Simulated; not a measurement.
# FeO4H8, a composed functional: a self-consistent calculation at fixed positions

Program: an electronic-structure code (development build), plane waves with its own PAW datasets. The system is an isolated atom, molecule or cluster in a periodic box.

## Input

Lengths are in Å, energies in eV and positions fractional. Keys for the starting density, mixing and convergence are left out.

```yaml
crystal:
  lattice:
    - [13.330704, 0.0, 0.0]
    - [0.0, 13.273561, 0.0]
    - [0.0, 0.0, 13.182047]
  atoms:
    - { symbol: Fe, position: [0.516772938, 0.50686897, 0.525081803], spin: 4 }
    - { symbol: O, position: [0.536705408, 0.387189991, 0.605712271] }
    - { symbol: H, position: [0.548260689, 0.314991993, 0.59023782] }
    - { symbol: H, position: [0.536220015, 0.385770484, 0.682821238] }
    - { symbol: O, position: [0.609404066, 0.607749529, 0.561227661] }
    - { symbol: H, position: [0.686358246, 0.611807237, 0.571001241] }
    - { symbol: H, position: [0.604267859, 0.685008007, 0.592123407] }
    - { symbol: O, position: [0.378311816, 0.559559128, 0.545767145] }
    - { symbol: H, position: [0.313641754, 0.522830014, 0.530490631] }
    - { symbol: H, position: [0.362006739, 0.624636179, 0.563734452] }
    - { symbol: O, position: [0.535065624, 0.472840822, 0.389344574] }
    - { symbol: H, position: [0.555162755, 0.41266505, 0.352322217] }
    - { symbol: H, position: [0.530768225, 0.520380308, 0.317178762] }
kpoints:
  mp_grid: { grid: [1, 1, 1], shift: [0.0, 0.0, 0.0] }
magnetization:
  spin_polarized: true
scf:
  occupations: { method: fermi_dirac, width: 0.0323 }
hamiltonian:
  pseudopotentials: { kind: paw }
  xc: { exchange: { rpbe: 0.59, slater: 0.41 }, correlation: lda }
basis:
  ecutwfc: 420
```

## Result

- Free energy: -6871.4869 eV per cell, -528.5759 eV per atom (its zero depends on the PAW datasets)
- Energy extrapolated to zero smearing: -6871.4684 eV per cell
- Valence electrons: 48
- k-points at the start of the run: 1
- Spin: collinear
- Total spin moment of the cell: about 3.8 μB

Electrons near each atom are the smooth valence density's integral over a sphere (radii in Å: Fe 1.40, O 0.95, H 0.66). The spheres may overlap, only waves up to 11 Å⁻¹ are summed, and the values aren't ionic charges. The spin moments are the program's own, from other spheres that don't overlap.

| Atom | Electrons | Spin moment, μB |
|---|---|---|
| Fe 1 | 16.16 | 2.69 |
| O 2 | 5.96 | 0.02 |
| H 3 | 0.98 | 0.00 |
| H 4 | 0.93 | 0.00 |
| O 5 | 5.87 | 0.02 |
| H 6 | 0.89 | 0.01 |
| H 7 | 0.77 | -0.01 |
| O 8 | 6.02 | 0.01 |
| H 9 | 0.93 | 0.00 |
| H 10 | 1.17 | 0.00 |
| O 11 | 5.90 | 0.03 |
| H 12 | 1.03 | 0.00 |
| H 13 | 0.71 | 0.01 |

Long-wave Fourier components of the smooth valence density, as its integral over the cell times exp(-iG·r), in electrons:

| h k l | d, Å | Re | Im |
|---|---|---|---|
| 1 0 0 | 13.331 | -41.7 | 4.87 |
| 0 1 0 | 13.274 | -41.7 | 2.18 |
| 0 0 1 | 13.182 | -41.4 | 7.39 |
| 1 1 0 | 9.406 | 36.7 | -3.39 |
| 1 -1 0 | 9.406 | 36.4 | -3.19 |
| 1 0 1 | 9.373 | 35.2 | -9.30 |
| 1 0 -1 | 9.373 | 36.6 | 2.15 |
| 0 1 1 | 9.353 | 35.6 | -8.05 |
| 0 1 -1 | 9.353 | 36.9 | 1.87 |
| 1 1 1 | 7.657 | -31.9 | 6.97 |
| 1 1 -1 | 7.657 | -31.6 | -0.02 |
| 1 -1 1 | 7.657 | -31.7 | 5.09 |
| 1 -1 -1 | 7.657 | -31.8 | -2.78 |
| 2 0 0 | 6.665 | 27.7 | -9.57 |

This state isn't known to be the ground state.
